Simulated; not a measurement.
# Zn2CdS4, a composed functional: a self-consistent calculation at fixed positions

Program: an electronic-structure code (development build), plane waves with its own PAW datasets. The cell is a known structure type with other elements put in, then strained and with its atoms displaced. It was generated, and needn't be a real material.

## Input

Lengths are in Å, energies in eV and positions fractional. Keys for the starting density, mixing and convergence are left out.

```yaml
crystal:
  lattice:
    - [0.023996, 5.494648, -0.08249]
    - [5.572831, 0.023996, -0.108215]
    - [2.89957, 2.836431, -5.270604]
  atoms:
    - { symbol: Zn, position: [0.503568, 0.49608, 0.000646] }
    - { symbol: Cd, position: [0.988362, 0.989264, 0.012918] }
    - { symbol: Zn, position: [0.725833, 0.227364, 0.524224] }
    - { symbol: S, position: [0.396384, 0.403725, 0.742323] }
    - { symbol: S, position: [0.562768, 0.109555, 0.277953] }
    - { symbol: S, position: [0.863107, 0.848036, 0.714515] }
    - { symbol: S, position: [0.140443, 0.610236, 0.275969] }
kpoints:
  mp_grid: { grid: [4, 4, 4], shift: [0.5, 0.5, 0.5] }
magnetization:
  spin_polarized: false
scf:
  occupations: { method: fermi_dirac }
  lower_state_search: "off"
hamiltonian:
  pseudopotentials: { kind: paw }
  xc: { exchange: r2scan, correlation: pbe }
basis:
  ecutwfc: 500
```

## Result

- Free energy: -18544.1126 eV per cell, -2649.1589 eV per atom (its zero depends on the PAW datasets)
- Energy extrapolated to zero smearing: -18544.0148 eV per cell
- Valence electrons: 68
- k-points at the start of the run: 32
- Spin: not polarised

Electrons near each atom are the smooth valence density's integral over a sphere (radii in Å: Zn 1.40, Cd 1.40, S 1.32). The spheres may overlap, only waves up to 11 Å⁻¹ are summed, and the values aren't ionic charges.

| Atom | Electrons |
|---|---|
| Zn 1 | 11.66 |
| Cd 2 | 18.68 |
| Zn 3 | 11.37 |
| S 4 | 5.31 |
| S 5 | 5.27 |
| S 6 | 5.34 |
| S 7 | 5.26 |

Long-wave Fourier components of the smooth valence density, as its integral over the cell times exp(-iG·r), in electrons:

| h k l | d, Å | Re | Im |
|---|---|---|---|
| 0 0 1 | 5.171 | 14.4 | 0.15 |
| 0 1 1 | 4.985 | 5.35 | 7.94 |
| 1 0 1 | 4.912 | 4.11 | -9.85 |
| 0 1 0 | 4.826 | 6.93 | -8.02 |
| 1 0 0 | 4.792 | 3.12 | 10.4 |
| 1 1 1 | 3.926 | 15.8 | -0.63 |
| 1 -1 0 | 3.896 | 15.6 | -1.00 |
| 1 1 2 | 3.203 | 32.0 | -11.2 |
| 1 -1 -1 | 3.120 | 31.1 | -8.57 |
| 1 -1 1 | 3.102 | 30.7 | 8.14 |
| 1 1 0 | 3.056 | 29.0 | 14.7 |
| 0 1 2 | 2.983 | 5.18 | -10.5 |
| 1 0 2 | 2.959 | 8.39 | 7.16 |
| 0 1 -1 | 2.881 | 2.67 | 9.81 |

This state isn't known to be the ground state.
